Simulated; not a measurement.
# PdRb2As6, r2SCAN: a self-consistent calculation at fixed positions

Program: an electronic-structure code (development build), plane waves with its own PAW datasets. The cell is a known structure type with other elements put in, at an estimated volume. It was generated, and needn't be a real material.

## Input

Lengths are in Å, energies in eV and positions fractional. Keys for the starting density, mixing and convergence are left out.

```yaml
crystal:
  lattice:
    - [0.0, 4.676342, 4.676342]
    - [4.676342, 0.0, 4.676342]
    - [4.676342, 4.676342, 0.0]
  atoms:
    - { symbol: Pd, position: [0.0, 0.0, 0.0] }
    - { symbol: Rb, position: [0.25, 0.25, 0.25] }
    - { symbol: Rb, position: [0.75, 0.75, 0.75] }
    - { symbol: As, position: [0.75, 0.25, 0.25] }
    - { symbol: As, position: [0.25, 0.75, 0.25] }
    - { symbol: As, position: [0.25, 0.75, 0.75] }
    - { symbol: As, position: [0.75, 0.25, 0.75] }
    - { symbol: As, position: [0.25, 0.25, 0.75] }
    - { symbol: As, position: [0.75, 0.75, 0.25] }
kpoints:
  mp_grid: { grid: [4, 4, 4], shift: [0.0, 0.0, 0.0] }
magnetization:
  spin_polarized: false
scf:
  occupations: { method: methfessel_paxton, width: 0.0121 }
  lower_state_search: "off"
hamiltonian:
  pseudopotentials: { kind: paw }
  xc: r2scan
basis:
  ecutwfc: 500
```

## Result

- Free energy: -42725.5572 eV per cell, -4747.2841 eV per atom (its zero depends on the PAW datasets)
- Energy extrapolated to zero smearing: -42725.5570 eV per cell
- Valence electrons: 126
- k-points at the start of the run: 8
- Spin: not polarised

Electrons near each atom are the smooth valence density's integral over a sphere (radii in Å: Pd 1.40, Rb 1.40, As 1.40). The spheres may overlap, only waves up to 11 Å⁻¹ are summed, and the values aren't ionic charges.

| Atom | Electrons |
|---|---|
| Pd 1 | 18.07 |
| Rb 2 | 7.56 |
| Rb 3 | 7.56 |
| As 4 | 13.89 |
| As 5 | 13.89 |
| As 6 | 13.89 |
| As 7 | 13.89 |
| As 8 | 13.89 |
| As 9 | 13.89 |

Long-wave Fourier components of the smooth valence density, as its integral over the cell times exp(-iG·r), in electrons:

| h k l | d, Å | Re | Im |
|---|---|---|---|
| 0 0 1 | 5.400 | 15.5 | 0.00 |
| 0 1 0 | 5.400 | 15.5 | 0.00 |
| 1 0 0 | 5.400 | 15.5 | 0.00 |
| 1 1 1 | 5.400 | 15.5 | 0.00 |
| 0 1 1 | 4.676 | 27.1 | 0.00 |
| 1 0 1 | 4.676 | 27.1 | 0.00 |
| 1 1 0 | 4.676 | 27.1 | 0.00 |
| 1 2 1 | 3.307 | 0.47 | 0.00 |
| 2 1 1 | 3.307 | 0.47 | 0.00 |
| 0 1 -1 | 3.307 | 0.47 | 0.00 |
| 1 0 -1 | 3.307 | 0.47 | 0.00 |
| 1 1 2 | 3.307 | 0.47 | 0.00 |
| 1 -1 0 | 3.307 | 0.47 | 0.00 |
| 0 1 2 | 2.820 | 11.1 | 0.00 |

This state isn't known to be the ground state.
